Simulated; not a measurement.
# BiKF6, PBEsol: a self-consistent calculation at fixed positions

Program: an electronic-structure code (development build), plane waves with its own PAW datasets. The cell is a known structure type with other elements put in, at an estimated volume, with no exact symmetry. It was generated, and needn't be a real material.

## Input

Lengths are in Å, energies in eV and positions fractional. Keys for the starting density, mixing and convergence are left out.

```yaml
crystal:
  lattice:
    - [3.87243393, 2.18554656, 2.54817815]
    - [-3.92809018, 2.23145898, 2.59092118]
    - [0.01193294, -4.51790985, 2.65496614]
  atoms:
    - { symbol: Bi, position: [0.998611, 0.009916, 0.009918] }
    - { symbol: K, position: [0.499744, 0.499769, 0.483743] }
    - { symbol: F, position: [0.666925, 0.790443, 0.117838] }
    - { symbol: F, position: [0.094052, 0.709938, 0.814824] }
    - { symbol: F, position: [0.747314, 0.111946, 0.710458] }
    - { symbol: F, position: [0.266336, 0.199728, 0.894892] }
    - { symbol: F, position: [0.875488, 0.285385, 0.194091] }
    - { symbol: F, position: [0.244008, 0.918636, 0.301041] }
kpoints:
  mp_grid: { grid: [4, 4, 4], shift: [0.5, 0.0, 0.0] }
magnetization:
  spin_polarized: false
scf:
  occupations: { method: methfessel_paxton, width: 0.0751 }
  lower_state_search: "off"
hamiltonian:
  pseudopotentials: { kind: paw }
  xc: pbesol
basis:
  ecutwfc: 420
```

## Result

- Free energy: -18559.9958 eV per cell, -2319.9995 eV per atom (its zero depends on the PAW datasets)
- Energy extrapolated to zero smearing: -18559.9958 eV per cell
- Valence electrons: 66
- k-points at the start of the run: 32
- Spin: not polarised

Electrons near each atom are the smooth valence density's integral over a sphere (radii in Å: Bi 1.40, K 1.40, F 0.96). The spheres may overlap, only waves up to 11 Å⁻¹ are summed, and the values aren't ionic charges.

| Atom | Electrons |
|---|---|
| Bi 1 | 13.96 |
| K 2 | 7.78 |
| F 3 | 6.65 |
| F 4 | 6.72 |
| F 5 | 6.67 |
| F 6 | 6.83 |
| F 7 | 6.77 |
| F 8 | 6.69 |

Long-wave Fourier components of the smooth valence density, as its integral over the cell times exp(-iG·r), in electrons:

| h k l | d, Å | Re | Im |
|---|---|---|---|
| 0 0 1 | 5.157 | 15.4 | -1.81 |
| 0 1 0 | 5.108 | 15.5 | -1.61 |
| 1 0 0 | 5.030 | 10.4 | 0.31 |
| 0 1 -1 | 3.907 | 11.1 | 0.07 |
| 1 -1 0 | 3.900 | 9.03 | 0.86 |
| 1 0 -1 | 3.867 | 13.5 | -2.18 |
| 0 1 1 | 3.403 | 16.0 | -0.89 |
| 1 0 1 | 3.383 | 17.4 | 1.67 |
| 1 1 0 | 3.334 | 14.5 | -3.08 |
| 1 -1 1 | 3.113 | 9.64 | 0.57 |
| 1 -1 -1 | 3.108 | 6.68 | 2.92 |
| 1 1 -1 | 3.058 | 12.6 | -0.45 |
| 1 1 1 | 2.597 | -21.5 | -2.35 |
| 0 0 2 | 2.578 | -3.09 | 0.95 |

This state isn't known to be the ground state.
